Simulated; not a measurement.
# Tl2In8Hf2, a composed functional: a self-consistent calculation at fixed positions

Program: an electronic-structure code (development build), plane waves with its own PAW datasets. The cell is a known structure type with other elements put in, then strained and with its atoms displaced. It was generated, and needn't be a real material.

## Input

Lengths are in Å, energies in eV and positions fractional. Keys for the starting density, mixing and convergence are left out.

```yaml
crystal:
  lattice:
    - [4.480923, 0.100566, 0.003146]
    - [2.050936, -8.277372, -0.006814]
    - [-0.005162, -0.007302, -7.666868]
  atoms:
    - { symbol: Tl, position: [0.739482, 0.489753, 0.751745] }
    - { symbol: Tl, position: [0.239622, 0.49053, 0.247838] }
    - { symbol: In, position: [0.336408, 0.36424, 0.966688] }
    - { symbol: In, position: [0.680255, 0.632697, 0.474664] }
    - { symbol: In, position: [0.697177, 0.627044, 0.066824] }
    - { symbol: In, position: [0.287478, 0.40056, 0.52547] }
    - { symbol: In, position: [0.956108, 0.135065, 0.74232] }
    - { symbol: In, position: [0.085522, 0.850264, 0.266372] }
    - { symbol: Hf, position: [0.14038, 0.740435, 0.752999] }
    - { symbol: Hf, position: [0.859923, 0.252109, 0.246155] }
    - { symbol: In, position: [0.445774, 0.996279, 0.975999] }
    - { symbol: In, position: [0.458775, 0.039016, 0.525789] }
kpoints:
  mp_grid: { grid: [4, 2, 3], shift: [0.0, 0.0, 0.5] }
magnetization:
  spin_polarized: false
scf:
  occupations: { method: fermi_dirac }
  lower_state_search: "off"
hamiltonian:
  pseudopotentials: { kind: paw }
  xc: { exchange: r2scan, correlation: pbesol }
basis:
  ecutwfc: 500
```

## Result

- Free energy: -99392.4075 eV per cell, -8282.7006 eV per atom (its zero depends on the PAW datasets)
- Energy extrapolated to zero smearing: -99392.2965 eV per cell
- Valence electrons: 182
- k-points at the start of the run: 14
- Spin: not polarised

Electrons near each atom are the smooth valence density's integral over a sphere (radii in Å: Tl 1.40, In 1.40, Hf 1.40). The spheres may overlap, only waves up to 11 Å⁻¹ are summed, and the values aren't ionic charges.

| Atom | Electrons |
|---|---|
| Tl 1 | 11.75 |
| Tl 2 | 11.99 |
| In 3 | 11.71 |
| In 4 | 11.70 |
| In 5 | 11.60 |
| In 6 | 11.89 |
| In 7 | 11.50 |
| In 8 | 11.38 |
| Hf 9 | 23.72 |
| Hf 10 | 23.73 |
| In 11 | 11.40 |
| In 12 | 11.43 |

Long-wave Fourier components of the smooth valence density, as its integral over the cell times exp(-iG·r), in electrons:

| h k l | d, Å | Re | Im |
|---|---|---|---|
| 0 1 0 | 8.321 | -20.8 | -2.02 |
| 0 0 1 | 7.667 | -1.42 | 1.37 |
| 0 1 1 | 5.644 | -19.8 | 4.05 |
| 0 1 -1 | 5.633 | 21.9 | -4.79 |
| 1 0 0 | 4.374 | 11.1 | -7.90 |
| 1 1 0 | 4.276 | 14.7 | -3.73 |
| 0 2 0 | 4.161 | -8.42 | -4.62 |
| 0 0 2 | 3.833 | -25.8 | -2.56 |
| 1 0 -1 | 3.802 | -16.8 | 2.91 |
| 1 0 1 | 3.796 | 13.1 | -1.81 |
| 1 1 -1 | 3.735 | 8.41 | -1.49 |
| 1 1 1 | 3.733 | -7.62 | -2.88 |
| 0 2 1 | 3.660 | 9.91 | 9.70 |
| 0 2 -1 | 3.654 | -15.0 | 0.30 |

This state isn't known to be the ground state.
